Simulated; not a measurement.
# La2Bi2, PBE: a self-consistent calculation at fixed positions

Program: an electronic-structure code (development build), plane waves with its own PAW datasets. The cell is a crystal's, with a point defect. It was generated, and needn't be a real material.

## Input

Lengths are in Å, energies in eV and positions fractional. Keys for the starting density, mixing and convergence are left out.

```yaml
crystal:
  lattice:
    - [-3.263083, -0.00029, 3.265616]
    - [3.261724, -0.000209, 3.264257]
    - [8.2e-05, 6.524857, -0.000499]
  atoms:
    - { symbol: La, position: [0.985683, 0.932547, 0.000752] }
    - { symbol: Bi, position: [0.470554, 0.503603, 0.477091] }
    - { symbol: La, position: [0.059654, 0.948006, 0.514209] }
    - { symbol: Bi, position: [0.469738, 0.425955, 0.032063] }
kpoints:
  mp_grid: { grid: [4, 4, 3], shift: [0.5, 0.5, 0.0] }
magnetization:
  spin_polarized: false
scf:
  occupations: { method: fermi_dirac, width: 0.0682 }
  lower_state_search: "off"
hamiltonian:
  pseudopotentials: { kind: paw }
  xc: pbe
basis:
  ecutwfc: 420
```

## Result

- Free energy: -37293.6830 eV per cell, -9323.4207 eV per atom (its zero depends on the PAW datasets)
- Energy extrapolated to zero smearing: -37293.6456 eV per cell
- Valence electrons: 52
- k-points at the start of the run: 24
- Spin: not polarised

Electrons near each atom are the smooth valence density's integral over a sphere (radii in Å: La 1.40, Bi 1.40). The spheres may overlap, only waves up to 11 Å⁻¹ are summed, and the values aren't ionic charges.

| Atom | Electrons |
|---|---|
| La 1 | 8.29 |
| Bi 2 | 13.04 |
| La 3 | 8.37 |
| Bi 4 | 12.97 |

Long-wave Fourier components of the smooth valence density, as its integral over the cell times exp(-iG·r), in electrons:

| h k l | d, Å | Re | Im |
|---|---|---|---|
| 0 0 1 | 6.525 | -0.10 | -3.68 |
| 1 0 0 | 4.617 | -8.83 | -6.10 |
| 0 1 0 | 4.615 | -8.46 | 0.25 |
| 1 0 -1 | 3.769 | 0.94 | -1.22 |
| 1 0 1 | 3.768 | 0.04 | 6.21 |
| 0 1 -1 | 3.768 | 1.92 | -7.63 |
| 0 1 1 | 3.767 | -0.05 | -0.46 |
| 1 1 0 | 3.265 | 23.8 | 8.60 |
| 0 0 2 | 3.262 | 25.4 | -1.79 |
| 1 -1 0 | 3.262 | 24.3 | -5.01 |
| 1 1 -1 | 2.920 | -3.18 | 7.34 |
| 1 1 1 | 2.920 | -0.91 | 3.37 |
| 1 -1 -1 | 2.918 | 0.51 | -0.13 |
| 1 -1 1 | 2.918 | 0.54 | -4.71 |

This state isn't known to be the ground state.
